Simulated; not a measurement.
# Li2SSeH2, PBE: a self-consistent calculation at fixed positions

Program: an electronic-structure code (development build), plane waves with its own PAW datasets. The cell is a crystal's, with a point defect. It was generated, and needn't be a real material.

## Input

Lengths are in Å, energies in eV and positions fractional. Keys for the starting density, mixing and convergence are left out.

```yaml
crystal:
  lattice:
    - [-6.20411, 0.001279, -0.001846]
    - [0.001411, -2.833033, 2.784657]
    - [0.000243, 2.825064, 2.776538]
  atoms:
    - { symbol: Li, position: [0.485271, 0.517566, 0.480189] }
    - { symbol: Li, position: [0.005705, 0.462177, 0.500987] }
    - { symbol: S, position: [0.245398, 0.439345, 0.978031] }
    - { symbol: Se, position: [0.761528, 0.953467, 0.491476] }
    - { symbol: H, position: [0.731822, 0.977465, 0.125269] }
    - { symbol: H, position: [0.234808, 0.116414, 0.000479] }
kpoints:
  mp_grid: { grid: [3, 5, 5], shift: [0.5, 0.0, 0.5] }
magnetization:
  spin_polarized: false
scf:
  occupations: { method: fermi_dirac, width: 0.0139 }
  lower_state_search: "off"
hamiltonian:
  pseudopotentials: { kind: paw }
  xc: pbe
total_charge: -1
basis:
  ecutwfc: 420
```

## Result

- Free energy: -6810.4450 eV per cell, -1135.0742 eV per atom (its zero depends on the PAW datasets)
- Energy extrapolated to zero smearing: -6810.4443 eV per cell
- Valence electrons: 31
- k-points at the start of the run: 38
- Spin: not polarised

Electrons near each atom are the smooth valence density's integral over a sphere (radii in Å: Li 1.40, S 1.32, Se 1.40, H 0.66). The spheres may overlap, only waves up to 11 Å⁻¹ are summed, and the values aren't ionic charges.

| Atom | Electrons |
|---|---|
| Li 1 | 2.82 |
| Li 2 | 2.94 |
| S 3 | 5.69 |
| Se 4 | 15.37 |
| H 5 | 0.73 |
| H 6 | 0.83 |

Long-wave Fourier components of the smooth valence density, as its integral over the cell times exp(-iG·r), in electrons:

| h k l | d, Å | Re | Im |
|---|---|---|---|
| 1 0 0 | 6.204 | 1.20 | 9.17 |
| 0 1 0 | 3.972 | 5.75 | 1.61 |
| 0 0 1 | 3.961 | -11.8 | -0.90 |
| 1 -1 0 | 3.346 | 5.79 | 15.0 |
| 1 1 0 | 3.344 | -4.37 | 14.0 |
| 1 0 -1 | 3.338 | -2.28 | -14.9 |
| 1 0 1 | 3.338 | 0.72 | -14.4 |
| 2 0 0 | 3.102 | -11.4 | 1.38 |
| 0 1 -1 | 2.829 | -8.32 | -2.99 |
| 0 1 1 | 2.781 | -7.33 | -5.07 |
| 1 -1 1 | 2.575 | -1.68 | -8.43 |
| 1 1 -1 | 2.574 | 0.20 | -7.30 |
| 1 -1 -1 | 2.538 | -3.07 | -7.71 |
| 1 1 1 | 2.537 | 1.58 | -7.50 |

This state isn't known to be the ground state.
